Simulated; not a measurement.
# O2, a composed functional: a self-consistent calculation at fixed positions

Program: an electronic-structure code (development build), plane waves with its own PAW datasets. The system is an isolated atom, molecule or cluster in a periodic box.

## Input

Lengths are in Å, energies in eV and positions fractional. Keys for the starting density, mixing and convergence are left out.

```yaml
crystal:
  lattice:
    - [9.82809, 0.0, 0.0]
    - [0.0, 9.390719, 0.0]
    - [0.0, 0.0, 11.804075]
  atoms:
    - { symbol: O, position: [0.806126, 0.365642, 0.25294] }
    - { symbol: O, position: [0.857971, 0.47982, 0.284875] }
kpoints:
  mp_grid: { grid: [1, 1, 1], shift: [0.0, 0.0, 0.0] }
magnetization:
  spin_polarized: false
scf:
  occupations: { method: fermi_dirac }
  lower_state_search: "off"
hamiltonian:
  pseudopotentials: { kind: paw }
  xc: { exchange: { pbe: 0.33, rpw86: 0.67 }, correlation: pbe }
basis:
  ecutwfc: 420
```

## Result

- Free energy: -1136.6910 eV per cell, -568.3455 eV per atom (its zero depends on the PAW datasets)
- Energy extrapolated to zero smearing: -1136.5524 eV per cell
- Valence electrons: 12
- k-points at the start of the run: 1
- Spin: not polarised

Electrons near each atom are the smooth valence density's integral over a sphere (radii in Å: O 0.95). The spheres may overlap, only waves up to 11 Å⁻¹ are summed, and the values aren't ionic charges.

| Atom | Electrons |
|---|---|
| O 1 | 5.77 |
| O 2 | 5.77 |

Long-wave Fourier components of the smooth valence density, as its integral over the cell times exp(-iG·r), in electrons:

| h k l | d, Å | Re | Im |
|---|---|---|---|
| 0 0 1 | 11.804 | -1.38 | -11.6 |
| 1 0 0 | 9.828 | 5.63 | 9.94 |
| 0 1 0 | 9.391 | -9.54 | -5.04 |
| 1 0 1 | 7.553 | 8.78 | -6.46 |
| 1 0 -1 | 7.553 | -10.4 | 4.36 |
| 0 1 1 | 7.349 | -3.61 | 9.40 |
| 0 1 -1 | 7.349 | 6.18 | -8.96 |
| 1 1 0 | 6.790 | -0.29 | -9.63 |
| 1 -1 0 | 6.790 | -9.20 | -5.89 |
| 0 0 2 | 5.902 | -10.4 | 2.51 |
| 1 1 1 | 5.886 | -8.70 | 1.30 |
| 1 1 -1 | 5.886 | 9.87 | 0.88 |
| 1 -1 1 | 5.886 | -4.72 | 9.75 |
| 1 -1 -1 | 5.886 | 6.61 | -8.03 |

This state isn't known to be the ground state.
